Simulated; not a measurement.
# CaIn2As2, PBE: a self-consistent calculation at fixed positions

Program: an electronic-structure code (development build), plane waves with its own PAW datasets. The cell is a known structure type with other elements put in, at an estimated volume. It was generated, and needn't be a real material.

## Input

Lengths are in Å, energies in eV and positions fractional. Keys for the starting density, mixing and convergence are left out.

```yaml
crystal:
  lattice:
    - [2.33396, 4.042538, 0.0]
    - [-2.33396, 4.042538, 0.0]
    - [0.0, 0.0, 7.668727]
  atoms:
    - { symbol: Ca, position: [0.0, 0.0, 0.0] }
    - { symbol: In, position: [0.3333, 0.3334, 0.6342] }
    - { symbol: In, position: [0.6667, 0.6666, 0.3658] }
    - { symbol: As, position: [0.3333, 0.3334, 0.2507] }
    - { symbol: As, position: [0.6667, 0.6666, 0.7493] }
kpoints:
  mp_grid: { grid: [5, 5, 3], shift: [0.0, 0.0, 0.5] }
magnetization:
  spin_polarized: false
scf:
  occupations: { method: fermi_dirac }
  lower_state_search: "off"
hamiltonian:
  pseudopotentials: { kind: paw }
  xc: pbe
basis:
  ecutwfc: 420
```

## Result

- Free energy: -22726.5768 eV per cell, -4545.3154 eV per atom (its zero depends on the PAW datasets)
- Energy extrapolated to zero smearing: -22726.5328 eV per cell
- Valence electrons: 66
- k-points at the start of the run: 24
- Spin: not polarised

Electrons near each atom are the smooth valence density's integral over a sphere (radii in Å: Ca 1.40, In 1.40, As 1.40). The spheres may overlap, only waves up to 11 Å⁻¹ are summed, and the values aren't ionic charges.

| Atom | Electrons |
|---|---|
| Ca 1 | 8.28 |
| In 2 | 11.40 |
| In 3 | 11.40 |
| As 4 | 13.96 |
| As 5 | 13.96 |

Long-wave Fourier components of the smooth valence density, as its integral over the cell times exp(-iG·r), in electrons:

| h k l | d, Å | Re | Im |
|---|---|---|---|
| 0 0 1 | 7.669 | -6.95 | 0.00 |
| 1 1 0 | 4.043 | -14.4 | 0.00 |
| 1 0 0 | 4.043 | -14.4 | 0.00 |
| 0 1 0 | 4.043 | -14.4 | 0.00 |
| 0 0 2 | 3.834 | -18.7 | 0.00 |
| 1 0 1 | 3.576 | 3.91 | 0.00 |
| 1 0 -1 | 3.576 | 20.3 | 0.00 |
| 1 1 1 | 3.576 | 20.3 | 0.00 |
| 1 1 -1 | 3.576 | 3.91 | 0.00 |
| 0 1 1 | 3.576 | 3.92 | 0.00 |
| 0 1 -1 | 3.576 | 20.3 | 0.00 |
| 1 0 2 | 2.782 | 3.57 | 0.00 |
| 1 0 -2 | 2.782 | 27.5 | 0.00 |
| 1 1 2 | 2.782 | 27.5 | 0.00 |

This state isn't known to be the ground state.
